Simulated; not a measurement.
# I2O4Sr2Bi2, a composed functional: a self-consistent calculation at fixed positions

Program: an electronic-structure code (development build), plane waves with its own PAW datasets. The cell is strained, with displaced atoms. It was generated, and needn't be a real material.

## Input

Lengths are in Å, energies in eV and positions fractional. Keys for the starting density, mixing and convergence are left out.

```yaml
crystal:
  lattice:
    - [5.705379, -0.030127, 0.002298]
    - [2.887408, -6.792897, 0.070776]
    - [-0.002244, 0.05902, -5.66755]
  atoms:
    - { symbol: I, position: [0.724648, 0.501542, 0.745784] }
    - { symbol: I, position: [0.244273, 0.481226, 0.264542] }
    - { symbol: O, position: [0.216808, 0.018528, 0.008137] }
    - { symbol: O, position: [0.726145, 0.015397, 0.513978] }
    - { symbol: O, position: [0.757641, 0.990721, 0.984034] }
    - { symbol: O, position: [0.23768, 0.003462, 0.512075] }
    - { symbol: Sr, position: [0.403459, 0.200629, 0.753433] }
    - { symbol: Sr, position: [0.591337, 0.822414, 0.248765] }
    - { symbol: Bi, position: [0.068635, 0.848332, 0.736826] }
    - { symbol: Bi, position: [0.920614, 0.146287, 0.252443] }
kpoints:
  mp_grid: { grid: [4, 3, 3], shift: [0.0, 0.5, 0.0] }
magnetization:
  spin_polarized: false
scf:
  occupations: { method: cold, width: 0.0605 }
  lower_state_search: "off"
hamiltonian:
  pseudopotentials: { kind: paw }
  xc:
    exchange: { pbe: { weight: 1.0, kappa: 1.037, mu: 0.2296 } }
    correlation: lda
total_charge: 2
basis:
  ecutwfc: 420
```

## Result

- Free energy: -49737.3501 eV per cell, -4973.7350 eV per atom (its zero depends on the PAW datasets)
- Energy extrapolated to zero smearing: -49737.3479 eV per cell
- Valence electrons: 106
- k-points at the start of the run: 19
- Spin: not polarised

Electrons near each atom are the smooth valence density's integral over a sphere (radii in Å: I 1.40, O 0.95, Sr 1.40, Bi 1.40). The spheres may overlap, only waves up to 11 Å⁻¹ are summed, and the values aren't ionic charges.

| Atom | Electrons |
|---|---|
| I 1 | 15.02 |
| I 2 | 15.03 |
| O 3 | 5.67 |
| O 4 | 5.67 |
| O 5 | 5.67 |
| O 6 | 5.66 |
| Sr 7 | 8.14 |
| Sr 8 | 8.09 |
| Bi 9 | 12.65 |
| Bi 10 | 12.66 |

Long-wave Fourier components of the smooth valence density, as its integral over the cell times exp(-iG·r), in electrons:

| h k l | d, Å | Re | Im |
|---|---|---|---|
| 0 1 0 | 6.777 | 14.2 | -2.86 |
| 0 0 1 | 5.667 | -2.65 | 1.26 |
| 1 1 0 | 5.278 | 8.84 | 1.77 |
| 1 0 0 | 5.239 | 7.69 | 0.38 |
| 0 1 -1 | 4.392 | 7.37 | 0.00 |
| 0 1 1 | 4.303 | -5.36 | -0.39 |
| 1 1 -1 | 3.879 | -8.11 | -4.63 |
| 1 0 1 | 3.861 | -8.86 | -0.92 |
| 1 1 1 | 3.846 | 7.16 | 2.50 |
| 1 0 -1 | 3.833 | 10.2 | 3.18 |
| 1 2 0 | 3.560 | 6.61 | 0.16 |
| 1 -1 0 | 3.524 | 9.43 | 0.49 |
| 0 2 0 | 3.388 | 28.2 | 1.60 |
| 1 2 -1 | 3.037 | 44.5 | 4.19 |

This state isn't known to be the ground state.
